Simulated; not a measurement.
# F6CrCs2, r2SCAN: a self-consistent calculation at fixed positions

Program: an electronic-structure code (development build), plane waves with its own PAW datasets. The cell is a slab in vacuum. It was generated, and needn't be a real material.

## Input

Lengths are in Å, energies in eV and positions fractional. Keys for the starting density, mixing and convergence are left out.

```yaml
crystal:
  lattice:
    - [6.521558, 0.0, 0.0]
    - [3.304073, 5.670428, 0.0]
    - [0.0, 0.0, 19.66210958]
  atoms:
    - { symbol: F, position: [0.032029, 0.41803, 0.54410667] }
    - { symbol: F, position: [0.413652, 0.058986, 0.54791198] }
    - { symbol: F, position: [0.287604, 0.900575, 0.44886041] }
    - { symbol: F, position: [0.906496, 0.29364, 0.44941749] }
    - { symbol: F, position: [0.275301, 0.302744, 0.4461555] }
    - { symbol: F, position: [0.016707, 0.046659, 0.55205704] }
    - { symbol: Cr, position: [0.165096, 0.170964, 0.4975523] }
    - { symbol: Cs, position: [0.502679, 0.503073, 0.56769644] }
    - { symbol: Cs, position: [0.813639, 0.833553, 0.43230356] }
kpoints:
  mp_grid: { grid: [3, 3, 1], shift: [0.0, 0.0, 0.0] }
magnetization:
  spin_polarized: true
scf:
  occupations: { method: fermi_dirac, width: 0.0221 }
hamiltonian:
  pseudopotentials: { kind: paw }
  xc: r2scan
efield:
  axis: 3
  dipole_correction: true
  amplitude: 0.24
basis:
  ecutwfc: 500
```

## Result

- Free energy: -19621.5117 eV per cell, -2180.1680 eV per atom (its zero depends on the PAW datasets)
- Energy extrapolated to zero smearing: -19621.5117 eV per cell
- Valence electrons: 74
- k-points at the start of the run: 5
- Spin: collinear
- Total spin moment of the cell: about 2.0 μB

Electrons near each atom are the smooth valence density's integral over a sphere (radii in Å: F 0.96, Cr 1.40, Cs 1.40). The spheres may overlap, only waves up to 11 Å⁻¹ are summed, and the values aren't ionic charges. The spin moments are the program's own, from other spheres that don't overlap.

| Atom | Electrons | Spin moment, μB |
|---|---|---|
| F 1 | 6.83 | 0.01 |
| F 2 | 6.80 | 0.01 |
| F 3 | 6.76 | 0.00 |
| F 4 | 6.79 | 0.00 |
| F 5 | 6.82 | 0.06 |
| F 6 | 6.74 | 0.03 |
| Cr 7 | 16.72 | 1.47 |
| Cs 8 | 6.67 | 0.00 |
| Cs 9 | 6.67 | 0.00 |

Long-wave Fourier components of the smooth valence density, as its integral over the cell times exp(-iG·r), in electrons:

| h k l | d, Å | Re | Im |
|---|---|---|---|
| 0 0 1 | 19.662 | -69.6 | -0.74 |
| 0 0 2 | 9.831 | 57.3 | 1.28 |
| 0 0 3 | 6.554 | -40.2 | -1.50 |
| 1 1 0 | 5.672 | -11.6 | -20.6 |
| 0 1 0 | 5.670 | 10.9 | -21.4 |
| 1 0 0 | 5.635 | 12.7 | -19.3 |
| 1 1 1 | 5.450 | 12.2 | 23.2 |
| 1 1 -1 | 5.450 | 10.7 | 17.3 |
| 0 1 1 | 5.448 | -9.33 | 19.1 |
| 0 1 -1 | 5.448 | -12.0 | 22.9 |
| 1 0 1 | 5.417 | -11.9 | 16.8 |
| 1 0 -1 | 5.417 | -13.1 | 21.1 |
| 0 0 4 | 4.915 | 21.8 | 1.34 |
| 1 1 2 | 4.913 | -12.0 | -23.7 |

This state isn't known to be the ground state.
